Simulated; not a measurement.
# NaO2Ni, a composed functional: a self-consistent calculation at fixed positions

Program: an electronic-structure code (development build), plane waves with its own PAW datasets. The cell is a known structure type with other elements put in, at an estimated volume. It was generated, and needn't be a real material.

## Input

Lengths are in Å, energies in eV and positions fractional. Keys for the starting density, mixing and convergence are left out.

```yaml
crystal:
  lattice:
    - [3.09018345, 0.0, 0.0]
    - [-1.54509223, 2.67618001, 0.0]
    - [0.0, -1.78411696, 5.1642715]
  atoms:
    - { symbol: Na, position: [0.0, 0.0, 0.0] }
    - { symbol: O, position: [0.234, 0.468, 0.702] }
    - { symbol: O, position: [0.766, 0.532, 0.298] }
    - { symbol: Ni, position: [0.5, 0.0, 0.5], spin: 2.0 }
kpoints:
  mp_grid: { grid: [7, 7, 4], shift: [0, 0, 0] }
magnetization:
  spin_polarized: true
scf:
  occupations: { method: fermi_dirac }
hamiltonian:
  pseudopotentials: { kind: paw }
  xc:
    exchange: hjs_pbesol
    correlation: pbesol
    exx: { coeff: 0.234, omega: 0.235 }
basis:
  ecutwfc: 420
```

## Result

- Free energy: -8415.9155 eV per cell, -2103.9789 eV per atom (its zero depends on the PAW datasets)
- Energy extrapolated to zero smearing: -8415.9003 eV per cell
- Valence electrons: 39
- k-points at the start of the run: 60
- Spin: collinear
- Total spin moment of the cell: about 1.0 μB

Electrons near each atom are the smooth valence density's integral over a sphere (radii in Å: Na 1.40, O 0.95, Ni 1.38). The spheres may overlap, only waves up to 11 Å⁻¹ are summed, and the values aren't ionic charges. The spin moments are the program's own, from other spheres that don't overlap.

| Atom | Electrons | Spin moment, μB |
|---|---|---|
| Na 1 | 8.56 | 0.00 |
| O 2 | 5.61 | -0.15 |
| O 3 | 5.61 | -0.15 |
| Ni 4 | 17.69 | 1.26 |

Long-wave Fourier components of the smooth valence density, as its integral over the cell times exp(-iG·r), in electrons:

| h k l | d, Å | Re | Im |
|---|---|---|---|
| 0 0 1 | 5.164 | -11.4 | 0.00 |
| 0 1 -1 | 2.637 | -5.44 | 0.00 |
| 1 0 0 | 2.637 | -5.44 | 0.00 |
| 1 -1 0 | 2.637 | -5.44 | 0.00 |
| 0 0 2 | 2.582 | 12.1 | 0.00 |
| 0 1 0 | 2.530 | 10.8 | 0.00 |
| 1 0 -1 | 2.530 | 10.8 | 0.00 |
| 1 -1 1 | 2.530 | 10.8 | 0.00 |
| 0 1 -2 | 2.202 | 23.2 | 0.00 |
| 1 0 1 | 2.202 | 23.2 | 0.00 |
| 1 -1 -1 | 2.202 | 23.2 | 0.00 |
| 0 1 1 | 2.025 | -2.29 | 0.00 |
| 1 0 -2 | 2.025 | -2.29 | 0.00 |
| 1 -1 2 | 2.025 | -2.29 | 0.00 |

This state isn't known to be the ground state.
